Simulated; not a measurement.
# Cr2O2S4Gd2, r2SCAN: a self-consistent calculation at fixed positions

Program: an electronic-structure code (development build), plane waves with its own PAW datasets. The cell is a known structure type with other elements put in, then strained and with its atoms displaced. It was generated, and needn't be a real material.

## Input

Lengths are in Å, energies in eV and positions fractional. Keys for the starting density, mixing and convergence are left out.

```yaml
crystal:
  lattice:
    - [-0.003503, 0.008128, 3.680182]
    - [0.109198, -8.027321, -0.017501]
    - [5.81723, -0.054721, 1.834636]
  atoms:
    - { symbol: Cr, position: [0.531334, 0.52288, 0.001003] }
    - { symbol: Cr, position: [0.984771, 0.007411, 0.968985] }
    - { symbol: O, position: [0.826566, 0.909536, 0.35658] }
    - { symbol: O, position: [0.150419, 0.065219, 0.672074] }
    - { symbol: S, position: [0.481892, 0.815605, 0.944219] }
    - { symbol: S, position: [0.48503, 0.182063, 0.100799] }
    - { symbol: Gd, position: [0.252082, 0.776071, 0.469371] }
    - { symbol: Gd, position: [0.757195, 0.215242, 0.52001] }
    - { symbol: S, position: [0.885856, 0.514231, 0.259243] }
    - { symbol: S, position: [0.137542, 0.457461, 0.713666] }
kpoints:
  mp_grid: { grid: [5, 3, 3], shift: [0.5, 0.0, 0.0] }
magnetization:
  spin_polarized: false
scf:
  occupations: { method: methfessel_paxton, width: 0.0114 }
hamiltonian:
  pseudopotentials: { kind: paw }
  xc: r2scan
basis:
  ecutwfc: 500
```

## Result

- Free energy: -30213.1154 eV per cell, -3021.3115 eV per atom (its zero depends on the PAW datasets)
- Energy extrapolated to zero smearing: -30213.1154 eV per cell
- Valence electrons: 100
- k-points at the start of the run: 23
- Spin: not polarised

Electrons near each atom are the smooth valence density's integral over a sphere (radii in Å: Cr 1.40, O 0.95, S 1.32, Gd 1.40). The spheres may overlap, only waves up to 11 Å⁻¹ are summed, and the values aren't ionic charges.

| Atom | Electrons |
|---|---|
| Cr 1 | 13.23 |
| Cr 2 | 13.81 |
| O 3 | 5.68 |
| O 4 | 5.73 |
| S 5 | 5.42 |
| S 6 | 5.37 |
| Gd 7 | 15.85 |
| Gd 8 | 15.79 |
| S 9 | 5.42 |
| S 10 | 5.37 |

Long-wave Fourier components of the smooth valence density, as its integral over the cell times exp(-iG·r), in electrons:

| h k l | d, Å | Re | Im |
|---|---|---|---|
| 0 1 0 | 8.026 | 10.3 | 1.35 |
| 0 0 1 | 5.818 | -4.45 | 0.44 |
| 0 1 1 | 4.764 | 0.24 | 3.84 |
| 0 1 -1 | 4.658 | -12.7 | -1.66 |
| 0 2 0 | 4.013 | 5.10 | -3.21 |
| 1 0 0 | 3.511 | 3.78 | 2.41 |
| 1 0 1 | 3.507 | -1.96 | 5.11 |
| 0 2 1 | 3.341 | 36.5 | 0.23 |
| 0 2 -1 | 3.267 | 28.7 | -7.60 |
| 1 -1 0 | 3.230 | -0.15 | 2.42 |
| 1 1 1 | 3.217 | 1.63 | -1.55 |
| 1 -1 1 | 3.210 | 30.0 | 2.67 |
| 1 1 0 | 3.203 | 34.0 | -2.96 |
| 0 0 2 | 2.909 | 31.5 | 3.77 |

This state isn't known to be the ground state.
